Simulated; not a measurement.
# WCu2Se4, revPBE: a self-consistent calculation at fixed positions

Program: an electronic-structure code (development build), plane waves with its own PAW datasets. The cell is a known structure type with other elements put in, then strained and with its atoms displaced. It was generated, and needn't be a real material.

## Input

Lengths are in Å, energies in eV and positions fractional. Keys for the starting density, mixing and convergence are left out.

```yaml
crystal:
  lattice:
    - [-0.016859, 5.740395, 0.008861]
    - [5.715123, -0.016859, 0.001906]
    - [2.847369, 2.853574, -5.234939]
  atoms:
    - { symbol: W, position: [0.00492, 0.979575, 0.989143], spin: 1, spin_axis: [-0.20879, -0.96697, -0.14624] }
    - { symbol: Cu, position: [0.974671, 0.486568, 0.007589], spin: 1, spin_axis: [-0.51531, 0.85597, 0.04213] }
    - { symbol: Cu, position: [0.467993, 0.008905, 0.007141], spin: 1, spin_axis: [-0.7365, -0.48506, 0.47147] }
    - { symbol: Se, position: [0.357738, 0.294967, 0.797536] }
    - { symbol: Se, position: [0.652018, 0.163745, 0.211252] }
    - { symbol: Se, position: [0.878761, 0.881038, 0.768665] }
    - { symbol: Se, position: [0.119725, 0.60234, 0.230534] }
kpoints:
  mp_grid: { grid: [4, 4, 4], shift: [0.0, 0.0, 0.5] }
magnetization:
  noncollinear: true
  spin_orbit: false
scf:
  occupations: { method: fermi_dirac }
hamiltonian:
  pseudopotentials: { kind: paw }
  xc: revpbe
basis:
  ecutwfc: 420
```

## Result

- Free energy: -45544.1859 eV per cell, -6506.3123 eV per atom (its zero depends on the PAW datasets)
- Energy extrapolated to zero smearing: -45544.1824 eV per cell
- Valence electrons: 116
- k-points at the start of the run: 64
- Spin: spinor wavefunctions, with every site's spin moment under 0.01 μB

Electrons near each atom are the smooth valence density's integral over a sphere (radii in Å: W 1.40, Cu 1.40, Se 1.40). The spheres may overlap, only waves up to 11 Å⁻¹ are summed, and the values aren't ionic charges.

| Atom | Electrons |
|---|---|
| W 1 | 13.06 |
| Cu 2 | 19.12 |
| Cu 3 | 19.23 |
| Se 4 | 15.90 |
| Se 5 | 15.38 |
| Se 6 | 15.50 |
| Se 7 | 15.25 |

Long-wave Fourier components of the smooth valence density, as its integral over the cell times exp(-iG·r), in electrons:

| h k l | d, Å | Re | Im |
|---|---|---|---|
| 0 0 1 | 5.240 | 56.0 | -1.08 |
| 1 0 0 | 5.041 | 14.4 | -0.43 |
| 1 0 1 | 5.028 | 11.3 | -1.48 |
| 0 1 0 | 5.019 | 13.1 | -8.41 |
| 0 1 1 | 5.016 | 11.0 | 5.51 |
| 1 -1 0 | 4.062 | -23.3 | -11.2 |
| 1 1 1 | 4.038 | -22.4 | -3.27 |
| 1 -1 -1 | 3.213 | -25.6 | -53.0 |
| 1 -1 1 | 3.208 | -17.0 | 37.8 |
| 1 1 0 | 3.203 | -24.8 | 37.0 |
| 1 1 2 | 3.195 | -19.8 | -44.9 |
| 1 0 -1 | 2.988 | 3.84 | -1.21 |
| 0 1 -1 | 2.982 | 7.58 | -13.6 |
| 1 0 2 | 2.980 | 8.38 | -1.81 |

This state isn't known to be the ground state.
